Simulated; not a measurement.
# Br8Sr4, LDA: a self-consistent calculation at fixed positions

Program: an electronic-structure code (development build), plane waves with its own PAW datasets. The cell is a slab in vacuum. It was generated, and needn't be a real material.

## Input

Lengths are in Å, energies in eV and positions fractional. Keys for the starting density, mixing and convergence are left out.

```yaml
crystal:
  lattice:
    - [9.009176, 0.0, 0.0]
    - [0.016384, -4.225954, 0.0]
    - [0.0, 0.0, 23.685858]
  atoms:
    - { symbol: Br, position: [0.094536, 0.294486, 0.126014] }
    - { symbol: Br, position: [0.852707, 0.754734, 0.009207] }
    - { symbol: Br, position: [0.675112, 0.674644, 0.268262] }
    - { symbol: Br, position: [0.406804, 0.272567, 0.353328] }
    - { symbol: Br, position: [0.839071, 0.297831, 0.369021] }
    - { symbol: Br, position: [0.137005, 0.739782, 0.274689] }
    - { symbol: Br, position: [0.303588, 0.731323, 0.02815] }
    - { symbol: Br, position: [0.646989, 0.305434, 0.124599] }
    - { symbol: Sr, position: [0.112759, 0.278608, 0.457857] }
    - { symbol: Sr, position: [0.88847, 0.751853, 0.156283] }
    - { symbol: Sr, position: [0.57349, 0.803573, 0.4131] }
    - { symbol: Sr, position: [0.387109, 0.331042, 0.209268] }
kpoints:
  mp_grid: { grid: [2, 4, 1], shift: [0.5, 0.0, 0.0] }
magnetization:
  spin_polarized: false
scf:
  occupations: { method: gaussian, width: 0.0931 }
  lower_state_search: "off"
hamiltonian:
  pseudopotentials: { kind: paw }
  xc: lda
basis:
  ecutwfc: 420
```

## Result

- Free energy: -35341.1735 eV per cell, -2945.0978 eV per atom (its zero depends on the PAW datasets)
- Energy extrapolated to zero smearing: -35341.1387 eV per cell
- Valence electrons: 96
- k-points at the start of the run: 4
- Spin: not polarised

Electrons near each atom are the smooth valence density's integral over a sphere (radii in Å: Br 1.40, Sr 1.40). The spheres may overlap, only waves up to 11 Å⁻¹ are summed, and the values aren't ionic charges.

| Atom | Electrons |
|---|---|
| Br 1 | 6.10 |
| Br 2 | 5.79 |
| Br 3 | 6.03 |
| Br 4 | 6.07 |
| Br 5 | 5.98 |
| Br 6 | 6.00 |
| Br 7 | 5.75 |
| Br 8 | 6.06 |
| Sr 9 | 7.89 |
| Sr 10 | 8.01 |
| Sr 11 | 7.96 |
| Sr 12 | 7.90 |

Long-wave Fourier components of the smooth valence density, as its integral over the cell times exp(-iG·r), in electrons:

| h k l | d, Å | Re | Im |
|---|---|---|---|
| 0 0 1 | 23.686 | 3.12 | -61.0 |
| 0 0 2 | 11.843 | -1.82 | 0.26 |
| 1 0 0 | 9.009 | 1.50 | 1.49 |
| 1 0 1 | 8.421 | 7.68 | 5.39 |
| 1 0 -1 | 8.421 | 3.45 | 0.10 |
| 0 0 3 | 7.895 | -1.07 | -17.7 |
| 1 0 2 | 7.170 | 6.71 | -9.62 |
| 1 0 -2 | 7.170 | 6.59 | 6.99 |
| 1 0 3 | 5.938 | -2.37 | -0.36 |
| 1 0 -3 | 5.938 | -11.4 | 4.28 |
| 0 0 4 | 5.921 | -4.55 | 10.4 |
| 1 0 4 | 4.948 | 0.72 | -11.3 |
| 1 0 -4 | 4.948 | 3.02 | -12.0 |
| 0 0 5 | 4.737 | 10.4 | -1.41 |

This state isn't known to be the ground state.
